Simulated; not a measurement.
# ZnLiSnAu, PBE0 with spin-orbit coupling: a self-consistent calculation at fixed positions

Program: an electronic-structure code (development build), plane waves with its own PAW datasets. The cell is a known structure type with other elements put in, then strained and with its atoms displaced. It was generated, and needn't be a real material.

## Input

Lengths are in Å, energies in eV and positions fractional. Keys for the starting density, mixing and convergence are left out.

```yaml
crystal:
  lattice:
    - [0.059878, 3.268214, 3.234192]
    - [3.29448, 0.023698, 3.270371]
    - [3.275902, 3.285815, 0.042276]
  atoms:
    - { symbol: Zn, position: [0.475072, 0.450595, 0.578234] }
    - { symbol: Li, position: [0.814169, 0.700389, 0.775619] }
    - { symbol: Sn, position: [0.93754, 0.027357, 0.00103] }
    - { symbol: Au, position: [0.187829, 0.277752, 0.234174] }
kpoints:
  mp_grid: { grid: [3, 3, 3], shift: [0, 0, 0] }
magnetization:
  noncollinear: true
  spin_orbit: true
scf:
  occupations: { method: fermi_dirac }
hamiltonian:
  pseudopotentials: { kind: paw_fr }
  xc: pbe0
basis:
  ecutwfc: 420
```

## Result

The hybrid ran on the mesh above. Its free energy and density were then corrected to a 5×5×5 mesh, by adding the change that a PBE run showed between the two meshes.

- Free energy: -22712.2221 eV per cell, -5678.0555 eV per atom (its zero depends on the PAW datasets)
- Valence electrons: 48
- k-points at the start of the run: 14
- Spin: spinor wavefunctions, with every site's spin moment under 0.01 μB

Electrons near each atom are the smooth valence density's integral over a sphere (radii in Å: Zn 1.40, Li 1.40, Sn 1.40, Au 1.40). The spheres may overlap, only waves up to 11 Å⁻¹ are summed, and the values aren't ionic charges.

| Atom | Electrons |
|---|---|
| Zn 1 | 11.23 |
| Li 2 | 2.91 |
| Sn 3 | 12.34 |
| Au 4 | 18.02 |

Long-wave Fourier components of the smooth valence density, as its integral over the cell times exp(-iG·r), in electrons:

| h k l | d, Å | Re | Im |
|---|---|---|---|
| 1 1 1 | 3.802 | -4.83 | 13.5 |
| 0 1 0 | 3.765 | -2.52 | -16.2 |
| 0 0 1 | 3.736 | 3.08 | -7.32 |
| 1 0 0 | 3.709 | 5.70 | -8.62 |
| 1 0 1 | 3.265 | 3.75 | -4.44 |
| 0 1 1 | 3.254 | 2.84 | -2.51 |
| 1 1 0 | 3.230 | 2.21 | 3.37 |
| 1 2 1 | 2.321 | 23.4 | 3.62 |
| 1 1 2 | 2.320 | 21.8 | 0.63 |
| 2 1 1 | 2.298 | 19.9 | 9.09 |
| 0 1 -1 | 2.295 | 20.7 | 2.51 |
| 1 -1 0 | 2.291 | 20.7 | 5.75 |
| 1 0 -1 | 2.265 | 20.8 | 8.64 |
| 1 2 2 | 1.982 | 0.69 | -3.69 |

This state isn't known to be the ground state.
